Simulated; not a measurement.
# BiNaBr6, PBE0: a self-consistent calculation at fixed positions

Program: an electronic-structure code (development build), plane waves with its own PAW datasets. The cell is a known structure type with other elements put in, then strained and with its atoms displaced. It was generated, and needn't be a real material.

## Input

Lengths are in Å, energies in eV and positions fractional. Keys for the starting density, mixing and convergence are left out.

```yaml
crystal:
  lattice:
    - [6.786452, -0.054035, 0.049962]
    - [-3.440022, 6.06875, -0.021199]
    - [0.07737, -4.023782, 6.495154]
  atoms:
    - { symbol: Bi, position: [0.005997, 0.930889, 0.955018] }
    - { symbol: Na, position: [0.524121, 0.947182, 0.467227] }
    - { symbol: Br, position: [0.410624, 0.244583, 0.196426] }
    - { symbol: Br, position: [0.054841, 0.391646, 0.21083] }
    - { symbol: Br, position: [0.776461, 0.790171, 0.234729] }
    - { symbol: Br, position: [0.621092, 0.814333, 0.760961] }
    - { symbol: Br, position: [0.961489, 0.541298, 0.796026] }
    - { symbol: Br, position: [0.182503, 0.177606, 0.746425] }
kpoints:
  mp_grid: { grid: [2, 2, 2], shift: [0, 0, 0] }
magnetization:
  spin_polarized: false
scf:
  occupations: { method: fermi_dirac, width: 0.0523 }
hamiltonian:
  pseudopotentials: { kind: paw }
  xc: pbe0
basis:
  ecutwfc: 420
```

## Result

The hybrid ran on the mesh above. Its free energy and density were then corrected to a 3×4×3 mesh, by adding the change that a PBE run showed between the two meshes.

- Free energy: -30595.6445 eV per cell, -3824.4556 eV per atom (its zero depends on the PAW datasets)
- Valence electrons: 66
- k-points at the start of the run: 8
- Spin: not polarised

Electrons near each atom are the smooth valence density's integral over a sphere (radii in Å: Bi 1.40, Na 1.40, Br 1.40). The spheres may overlap, only waves up to 11 Å⁻¹ are summed, and the values aren't ionic charges.

| Atom | Electrons |
|---|---|
| Bi 1 | 12.95 |
| Na 2 | 8.16 |
| Br 3 | 6.13 |
| Br 4 | 6.10 |
| Br 5 | 6.07 |
| Br 6 | 6.11 |
| Br 7 | 6.28 |
| Br 8 | 6.05 |

Long-wave Fourier components of the smooth valence density, as its integral over the cell times exp(-iG·r), in electrons:

| h k l | d, Å | Re | Im |
|---|---|---|---|
| 0 0 1 | 6.497 | 10.0 | 1.85 |
| 0 1 -1 | 5.768 | 6.39 | -2.72 |
| 1 -1 0 | 5.677 | 11.8 | 1.18 |
| 1 0 0 | 5.647 | 9.13 | 1.47 |
| 0 1 0 | 5.138 | 14.4 | 5.25 |
| 1 -1 1 | 5.110 | 16.2 | -7.17 |
| 1 0 -1 | 5.003 | 17.9 | -7.93 |
| 0 1 -2 | 3.790 | 22.2 | -0.49 |
| 1 0 1 | 3.776 | 17.5 | 3.81 |
| 1 -1 -1 | 3.749 | 13.0 | -9.92 |
| 1 -2 1 | 3.487 | 3.68 | -5.12 |
| 1 1 -1 | 3.440 | 5.59 | 2.00 |
| 2 -1 0 | 3.393 | 5.29 | -7.07 |
| 1 -1 2 | 3.280 | -3.59 | -3.36 |

This state isn't known to be the ground state.
